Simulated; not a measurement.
# PtF6Mg, a composed functional: a self-consistent calculation at fixed positions

Program: an electronic-structure code (development build), plane waves with its own PAW datasets. The cell is a known structure type with other elements put in, at an estimated volume. It was generated, and needn't be a real material.

## Input

Lengths are in Å, energies in eV and positions fractional. Keys for the starting density, mixing and convergence are left out.

```yaml
crystal:
  lattice:
    - [2.512211, 4.35127, 0.0]
    - [-2.512211, 4.35127, 0.0]
    - [0.0, -2.900846, 4.647761]
  atoms:
    - { symbol: Pt, position: [0.0, 0.0, 0.0] }
    - { symbol: F, position: [0.234, 0.644, 0.745] }
    - { symbol: F, position: [0.867, 0.234, 0.745] }
    - { symbol: F, position: [0.644, 0.867, 0.745] }
    - { symbol: F, position: [0.766, 0.356, 0.255] }
    - { symbol: F, position: [0.133, 0.766, 0.255] }
    - { symbol: F, position: [0.356, 0.133, 0.255] }
    - { symbol: Mg, position: [0.5, 0.5, 0.5] }
kpoints:
  mp_grid: { grid: [4, 4, 4], shift: [0.0, 0.0, 0.0] }
magnetization:
  spin_polarized: false
scf:
  occupations: { method: cold, width: 0.1445 }
  lower_state_search: "off"
hamiltonian:
  pseudopotentials: { kind: paw }
  xc: { exchange: r2scan, correlation: pbesol }
basis:
  ecutwfc: 500
```

## Result

- Free energy: -19348.6667 eV per cell, -2418.5833 eV per atom (its zero depends on the PAW datasets)
- Energy extrapolated to zero smearing: -19348.6667 eV per cell
- Valence electrons: 70
- k-points at the start of the run: 14
- Spin: not polarised

Electrons near each atom are the smooth valence density's integral over a sphere (radii in Å: Pt 1.40, F 0.96, Mg 1.40). The spheres may overlap, only waves up to 11 Å⁻¹ are summed, and the values aren't ionic charges.

| Atom | Electrons |
|---|---|
| Pt 1 | 17.77 |
| F 2 | 6.81 |
| F 3 | 6.81 |
| F 4 | 6.81 |
| F 5 | 6.81 |
| F 6 | 6.81 |
| F 7 | 6.81 |
| Mg 8 | 9.83 |

Long-wave Fourier components of the smooth valence density, as its integral over the cell times exp(-iG·r), in electrons:

| h k l | d, Å | Re | Im |
|---|---|---|---|
| 0 0 1 | 4.648 | 4.53 | 0.00 |
| 1 0 0 | 4.154 | 7.16 | 0.00 |
| 0 1 0 | 4.154 | 7.16 | 0.00 |
| 1 1 -1 | 4.154 | 7.16 | 0.00 |
| 0 1 -1 | 3.691 | 26.1 | 0.00 |
| 1 0 -1 | 3.691 | 26.1 | 0.00 |
| 1 1 0 | 3.691 | 26.1 | 0.00 |
| 1 0 1 | 2.720 | 10.8 | 0.00 |
| 0 1 1 | 2.720 | 10.8 | 0.00 |
| 1 1 -2 | 2.720 | 10.8 | 0.00 |
| 1 -1 0 | 2.512 | 2.16 | 0.00 |
| 2 1 -1 | 2.512 | 2.16 | 0.00 |
| 1 2 -1 | 2.512 | 2.16 | 0.00 |
| 0 1 -2 | 2.348 | 0.15 | 0.00 |

This state isn't known to be the ground state.
